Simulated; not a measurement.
# FeF6Rb2K, PBE: a self-consistent calculation at fixed positions

Program: an electronic-structure code (development build), plane waves with its own PAW datasets. The cell is strained, with displaced atoms. It was generated, and needn't be a real material.

## Input

Lengths are in Å, energies in eV and positions fractional. Keys for the starting density, mixing and convergence are left out.

```yaml
crystal:
  lattice:
    - [-0.002199, 4.523004, 4.585526]
    - [4.544691, 0.022799, 4.560528]
    - [4.544654, 4.49797, 0.022835]
  atoms:
    - { symbol: Fe, position: [0.012579, 0.977514, 0.021638] }
    - { symbol: F, position: [0.811098, 0.219945, 0.167448] }
    - { symbol: F, position: [0.207225, 0.795484, 0.206164] }
    - { symbol: F, position: [0.18488, 0.762449, 0.82877] }
    - { symbol: F, position: [0.750109, 0.207668, 0.819749] }
    - { symbol: F, position: [0.219894, 0.267379, 0.789115] }
    - { symbol: F, position: [0.801626, 0.771998, 0.19962] }
    - { symbol: Rb, position: [0.254079, 0.254221, 0.253114] }
    - { symbol: Rb, position: [0.703133, 0.770968, 0.752353] }
    - { symbol: K, position: [0.495634, 0.510902, 0.466483] }
kpoints:
  mp_grid: { grid: [4, 4, 4], shift: [0.5, 0.0, 0.5] }
magnetization:
  spin_polarized: false
scf:
  occupations: { method: fermi_dirac }
  lower_state_search: "off"
hamiltonian:
  pseudopotentials: { kind: paw }
  xc: pbe
basis:
  ecutwfc: 420
```

## Result

- Free energy: -17410.0181 eV per cell, -1741.0018 eV per atom (its zero depends on the PAW datasets)
- Energy extrapolated to zero smearing: -17409.8892 eV per cell
- Valence electrons: 85
- k-points at the start of the run: 32
- Spin: not polarised

Electrons near each atom are the smooth valence density's integral over a sphere (radii in Å: Fe 1.40, F 0.96, Rb 1.40, K 1.40). The spheres may overlap, only waves up to 11 Å⁻¹ are summed, and the values aren't ionic charges.

| Atom | Electrons |
|---|---|
| Fe 1 | 16.93 |
| F 2 | 6.73 |
| F 3 | 6.78 |
| F 4 | 6.70 |
| F 5 | 6.65 |
| F 6 | 6.65 |
| F 7 | 6.68 |
| Rb 8 | 7.44 |
| Rb 9 | 7.44 |
| K 10 | 7.89 |

Long-wave Fourier components of the smooth valence density, as its integral over the cell times exp(-iG·r), in electrons:

| h k l | d, Å | Re | Im |
|---|---|---|---|
| 1 0 0 | 5.257 | 14.8 | -1.47 |
| 1 1 1 | 5.254 | 14.1 | -1.69 |
| 0 1 0 | 5.218 | 12.8 | 2.26 |
| 0 0 1 | 5.218 | 21.4 | -3.34 |
| 1 1 0 | 4.561 | 20.6 | 4.69 |
| 0 1 1 | 4.546 | 22.6 | -0.78 |
| 1 0 1 | 4.499 | 21.8 | -3.35 |
| 1 0 -1 | 3.221 | 19.8 | 4.42 |
| 2 1 1 | 3.220 | 15.2 | 2.40 |
| 1 2 1 | 3.219 | 15.9 | 3.09 |
| 1 -1 0 | 3.198 | 16.1 | -0.60 |
| 1 1 2 | 3.197 | 18.2 | -1.94 |
| 0 1 -1 | 3.186 | 15.8 | 2.67 |
| 2 1 0 | 2.755 | 9.13 | 2.13 |

This state isn't known to be the ground state.
